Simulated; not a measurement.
# O8Cu2Re2, PBE: a self-consistent calculation at fixed positions

Program: an electronic-structure code (development build), plane waves with its own PAW datasets. The cell is a known structure type with other elements put in, at an estimated volume. It was generated, and needn't be a real material.

## Input

Lengths are in Å, energies in eV and positions fractional. Keys for the starting density, mixing and convergence are left out.

```yaml
crystal:
  lattice:
    - [4.63401345, 2.82408933, 0.0]
    - [4.63401345, -2.82408933, 0.0]
    - [0.15878467, 0.0, -4.56974029]
  atoms:
    - { symbol: O, position: [0.1249, 0.1249, 0.218] }
    - { symbol: O, position: [0.8751, 0.8751, 0.782] }
    - { symbol: Cu, position: [0.253, 0.253, 0.495], spin: 1.0 }
    - { symbol: Cu, position: [0.747, 0.747, 0.505], spin: 1.0 }
    - { symbol: O, position: [0.3786, 0.918, 0.7067] }
    - { symbol: O, position: [0.082, 0.6214, 0.2933] }
    - { symbol: O, position: [0.6214, 0.082, 0.2933] }
    - { symbol: O, position: [0.918, 0.3786, 0.7067] }
    - { symbol: O, position: [0.4104, 0.4104, 0.755] }
    - { symbol: O, position: [0.5896, 0.5896, 0.245] }
    - { symbol: Re, position: [0.7737, 0.2263, 0.0], spin: 2.0 }
    - { symbol: Re, position: [0.2263, 0.7737, 0.0], spin: 2.0 }
kpoints:
  mp_grid: { grid: [4, 4, 4], shift: [0.5, 0.5, 0.5] }
magnetization:
  spin_polarized: true
scf:
  occupations: { method: fermi_dirac }
hamiltonian:
  pseudopotentials: { kind: paw }
  xc: pbe
basis:
  ecutwfc: 420
```

## Result

- Free energy: -39518.1186 eV per cell, -3293.1765 eV per atom (its zero depends on the PAW datasets)
- Energy extrapolated to zero smearing: -39518.0350 eV per cell
- Valence electrons: 116
- k-points at the start of the run: 20
- Spin: collinear
- Total spin moment of the cell: about 0.6 μB

Electrons near each atom are the smooth valence density's integral over a sphere (radii in Å: O 0.95, Cu 1.40, Re 1.40). The spheres may overlap, only waves up to 11 Å⁻¹ are summed, and the values aren't ionic charges. The spin moments are the program's own, from other spheres that don't overlap.

| Atom | Electrons | Spin moment, μB |
|---|---|---|
| O 1 | 5.78 | 0.02 |
| O 2 | 5.78 | 0.02 |
| Cu 3 | 20.07 | 0.20 |
| Cu 4 | 20.07 | 0.20 |
| O 5 | 5.74 | 0.04 |
| O 6 | 5.74 | 0.04 |
| O 7 | 5.74 | 0.04 |
| O 8 | 5.74 | 0.04 |
| O 9 | 5.66 | 0.03 |
| O 10 | 5.66 | 0.03 |
| Re 11 | 14.30 | -0.01 |
| Re 12 | 14.30 | -0.01 |

Long-wave Fourier components of the smooth valence density, as its integral over the cell times exp(-iG·r), in electrons:

| h k l | d, Å | Re | Im |
|---|---|---|---|
| 0 1 0 | 4.822 | 2.84 | 0.00 |
| 1 0 0 | 4.822 | 2.84 | 0.00 |
| 1 1 0 | 4.631 | -12.5 | 0.00 |
| 0 0 1 | 4.570 | -14.2 | 0.00 |
| 0 1 1 | 3.347 | 3.39 | 0.00 |
| 1 0 1 | 3.347 | 3.39 | 0.00 |
| 1 1 1 | 3.311 | 48.7 | 0.00 |
| 0 1 -1 | 3.287 | 4.56 | 0.00 |
| 1 0 -1 | 3.287 | 4.56 | 0.00 |
| 1 1 -1 | 3.198 | 48.2 | 0.00 |
| 1 -1 0 | 2.824 | 14.3 | 0.00 |
| 1 2 0 | 2.709 | -3.03 | 0.00 |
| 2 1 0 | 2.709 | -3.03 | 0.00 |
| 0 2 0 | 2.411 | -30.0 | 0.00 |

This state isn't known to be the ground state.
